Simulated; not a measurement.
# H6CdMg2, r2SCAN: a self-consistent calculation at fixed positions

Program: an electronic-structure code (development build), plane waves with its own PAW datasets. The cell is a known structure type with other elements put in, at an estimated volume. It was generated, and needn't be a real material.

## Input

Lengths are in Å, energies in eV and positions fractional. Keys for the starting density, mixing and convergence are left out.

```yaml
crystal:
  lattice:
    - [0.0, 3.352948, 3.352948]
    - [3.352948, 0.0, 3.352948]
    - [3.352948, 3.352948, 0.0]
  atoms:
    - { symbol: H, position: [0.758, 0.242, 0.242] }
    - { symbol: H, position: [0.242, 0.758, 0.242] }
    - { symbol: H, position: [0.242, 0.758, 0.758] }
    - { symbol: H, position: [0.758, 0.242, 0.758] }
    - { symbol: H, position: [0.242, 0.242, 0.758] }
    - { symbol: H, position: [0.758, 0.758, 0.242] }
    - { symbol: Cd, position: [0.0, 0.0, 0.0] }
    - { symbol: Mg, position: [0.25, 0.25, 0.25] }
    - { symbol: Mg, position: [0.75, 0.75, 0.75] }
kpoints:
  mp_grid: { grid: [5, 5, 5], shift: [0.0, 0.0, 0.0] }
magnetization:
  spin_polarized: false
scf:
  occupations: { method: fermi_dirac, width: 0.0352 }
  lower_state_search: "off"
hamiltonian:
  pseudopotentials: { kind: paw }
  xc: r2scan
basis:
  ecutwfc: 500
```

## Result

- Free energy: -12210.1217 eV per cell, -1356.6802 eV per atom (its zero depends on the PAW datasets)
- Energy extrapolated to zero smearing: -12210.1175 eV per cell
- Valence electrons: 46
- k-points at the start of the run: 10
- Spin: not polarised

Electrons near each atom are the smooth valence density's integral over a sphere (radii in Å: H 0.66, Cd 1.40, Mg 1.40). The spheres may overlap, only waves up to 11 Å⁻¹ are summed, and the values aren't ionic charges.

| Atom | Electrons |
|---|---|
| H 1 | 0.73 |
| H 2 | 0.73 |
| H 3 | 0.73 |
| H 4 | 0.73 |
| H 5 | 0.73 |
| H 6 | 0.73 |
| Cd 7 | 20.04 |
| Mg 8 | 8.78 |
| Mg 9 | 8.78 |

Long-wave Fourier components of the smooth valence density, as its integral over the cell times exp(-iG·r), in electrons:

| h k l | d, Å | Re | Im |
|---|---|---|---|
| 0 0 1 | 3.872 | 15.6 | 0.00 |
| 0 1 0 | 3.872 | 15.6 | 0.00 |
| 1 0 0 | 3.872 | 15.6 | 0.00 |
| 1 1 1 | 3.872 | 15.6 | 0.00 |
| 0 1 1 | 3.353 | 1.37 | 0.00 |
| 1 0 1 | 3.353 | 1.37 | 0.00 |
| 1 1 0 | 3.353 | 1.37 | 0.00 |
| 1 2 1 | 2.371 | 22.5 | 0.00 |
| 2 1 1 | 2.371 | 22.5 | 0.00 |
| 0 1 -1 | 2.371 | 22.5 | 0.00 |
| 1 0 -1 | 2.371 | 22.5 | 0.00 |
| 1 1 2 | 2.371 | 22.5 | 0.00 |
| 1 -1 0 | 2.371 | 22.5 | 0.00 |
| 0 1 2 | 2.022 | 9.26 | 0.00 |

This state isn't known to be the ground state.
